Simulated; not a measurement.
# FeAlCl5, r2SCAN: a self-consistent calculation at fixed positions

Program: an electronic-structure code (development build), plane waves with its own PAW datasets. The cell is a known structure type with other elements put in, at an estimated volume. It was generated, and needn't be a real material.

## Input

Lengths are in Å, energies in eV and positions fractional. Keys for the starting density, mixing and convergence are left out.

```yaml
crystal:
  lattice:
    - [0.0, 0.0, 4.515578]
    - [4.71493, -3.936883, 2.257789]
    - [4.71493, 3.936883, -2.257789]
  atoms:
    - { symbol: Fe, position: [0.0, 0.0, 0.0] }
    - { symbol: Al, position: [0.0, 0.5, 0.5] }
    - { symbol: Cl, position: [0.0, 0.742, 0.742] }
    - { symbol: Cl, position: [0.0, 0.258, 0.258] }
    - { symbol: Cl, position: [0.5, 0.5, 0.5] }
    - { symbol: Cl, position: [0.709, 0.791, 0.209] }
    - { symbol: Cl, position: [0.291, 0.209, 0.791] }
kpoints:
  mp_grid: { grid: [5, 3, 3], shift: [0.0, 0.0, 0.0] }
magnetization:
  spin_polarized: false
scf:
  occupations: { method: methfessel_paxton, width: 0.2961 }
  lower_state_search: "off"
hamiltonian:
  pseudopotentials: { kind: paw }
  xc: r2scan
basis:
  ecutwfc: 500
```

## Result

- Free energy: -10449.7249 eV per cell, -1492.8178 eV per atom (its zero depends on the PAW datasets)
- Energy extrapolated to zero smearing: -10449.7366 eV per cell
- Valence electrons: 54
- k-points at the start of the run: 16
- Spin: not polarised

Electrons near each atom are the smooth valence density's integral over a sphere (radii in Å: Fe 1.40, Al 1.40, Cl 1.28). The spheres may overlap, only waves up to 11 Å⁻¹ are summed, and the values aren't ionic charges.

| Atom | Electrons |
|---|---|
| Fe 1 | 14.80 |
| Al 2 | 2.52 |
| Cl 3 | 6.30 |
| Cl 4 | 6.30 |
| Cl 5 | 6.37 |
| Cl 6 | 6.23 |
| Cl 7 | 6.23 |

Long-wave Fourier components of the smooth valence density, as its integral over the cell times exp(-iG·r), in electrons:

| h k l | d, Å | Re | Im |
|---|---|---|---|
| 0 0 1 | 6.044 | 8.99 | 0.00 |
| 0 1 0 | 6.044 | 8.99 | 0.00 |
| 0 1 1 | 4.715 | 19.7 | 0.00 |
| 1 0 -1 | 4.073 | 6.62 | 0.00 |
| 1 1 0 | 4.073 | 6.62 | 0.00 |
| 0 1 -1 | 3.937 | 19.5 | 0.00 |
| 1 0 0 | 3.917 | 15.9 | 0.00 |
| 1 1 -1 | 3.917 | 15.9 | 0.00 |
| 0 0 2 | 3.022 | 2.04 | 0.00 |
| 0 2 0 | 3.022 | 2.04 | 0.00 |
| 1 0 -2 | 3.013 | -0.64 | 0.00 |
| 1 2 0 | 3.013 | -0.64 | 0.00 |
| 1 1 1 | 3.013 | -0.64 | 0.00 |
| 1 -1 -1 | 3.013 | -0.64 | 0.00 |

This state isn't known to be the ground state.
